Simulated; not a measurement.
# O8Bi4K4, PBE: a self-consistent calculation at fixed positions

Program: an electronic-structure code (development build), plane waves with its own PAW datasets. The cell is a slab in vacuum. It was generated, and needn't be a real material.

## Input

Lengths are in Å, energies in eV and positions fractional. Keys for the starting density, mixing and convergence are left out.

```yaml
crystal:
  lattice:
    - [5.521927, 0.0, 0.0]
    - [-0.142638, 5.622056, 0.0]
    - [0.0, 0.0, 19.860439]
  atoms:
    - { symbol: O, position: [0.638431, 0.013262, 0.056302] }
    - { symbol: O, position: [0.053074, 0.435503, 0.300989] }
    - { symbol: O, position: [0.215141, 0.573371, 0.067254] }
    - { symbol: O, position: [0.629347, 0.008104, 0.316561] }
    - { symbol: O, position: [0.793104, 0.432282, 0.191096] }
    - { symbol: O, position: [0.214392, 0.861818, 0.436762] }
    - { symbol: O, position: [0.206585, 0.849417, 0.179729] }
    - { symbol: O, position: [0.630737, 0.284367, 0.42565] }
    - { symbol: Bi, position: [0.251475, 0.966679, 0.06191] }
    - { symbol: Bi, position: [0.674678, 0.392241, 0.31023] }
    - { symbol: Bi, position: [0.170493, 0.475659, 0.18481] }
    - { symbol: Bi, position: [0.592196, 0.904871, 0.43305] }
    - { symbol: K, position: [0.719545, 0.488032, 0.062569] }
    - { symbol: K, position: [0.147072, 0.925143, 0.307599] }
    - { symbol: K, position: [0.69746, 0.942532, 0.186088] }
    - { symbol: K, position: [0.119832, 0.377589, 0.43248] }
kpoints:
  mp_grid: { grid: [3, 3, 1], shift: [0.5, 0.5, 0.0] }
magnetization:
  spin_polarized: false
scf:
  occupations: { method: fermi_dirac }
  lower_state_search: "off"
hamiltonian:
  pseudopotentials: { kind: paw }
  xc: pbe
basis:
  ecutwfc: 420
```

## Result

- Free energy: -60275.9129 eV per cell, -3767.2446 eV per atom (its zero depends on the PAW datasets)
- Energy extrapolated to zero smearing: -60275.9114 eV per cell
- Valence electrons: 144
- k-points at the start of the run: 5
- Spin: not polarised

Electrons near each atom are the smooth valence density's integral over a sphere (radii in Å: O 0.95, Bi 1.40, K 1.40). The spheres may overlap, only waves up to 11 Å⁻¹ are summed, and the values aren't ionic charges.

| Atom | Electrons |
|---|---|
| O 1 | 5.51 |
| O 2 | 5.61 |
| O 3 | 5.54 |
| O 4 | 5.58 |
| O 5 | 5.61 |
| O 6 | 5.54 |
| O 7 | 5.60 |
| O 8 | 5.58 |
| Bi 9 | 12.69 |
| Bi 10 | 12.78 |
| Bi 11 | 12.84 |
| Bi 12 | 12.79 |
| K 13 | 7.87 |
| K 14 | 7.91 |
| K 15 | 7.90 |
| K 16 | 7.86 |

Long-wave Fourier components of the smooth valence density, as its integral over the cell times exp(-iG·r), in electrons:

| h k l | d, Å | Re | Im |
|---|---|---|---|
| 0 0 1 | 19.860 | 1.67 | -93.9 |
| 0 0 2 | 9.930 | -1.75 | -0.05 |
| 0 0 3 | 6.620 | 1.87 | -35.1 |
| 0 1 0 | 5.622 | 2.89 | 0.76 |
| 1 0 0 | 5.520 | -4.39 | -2.30 |
| 0 1 1 | 5.410 | -5.85 | 11.1 |
| 0 1 -1 | 5.410 | -1.69 | 2.46 |
| 1 0 1 | 5.319 | 6.64 | -11.7 |
| 1 0 -1 | 5.319 | 4.43 | -7.83 |
| 0 0 4 | 4.965 | -2.47 | -0.07 |
| 0 1 2 | 4.892 | 25.1 | 12.0 |
| 0 1 -2 | 4.892 | 5.62 | 0.76 |
| 1 0 2 | 4.825 | -25.0 | -14.4 |
| 1 0 -2 | 4.825 | 0.32 | 1.09 |

This state isn't known to be the ground state.
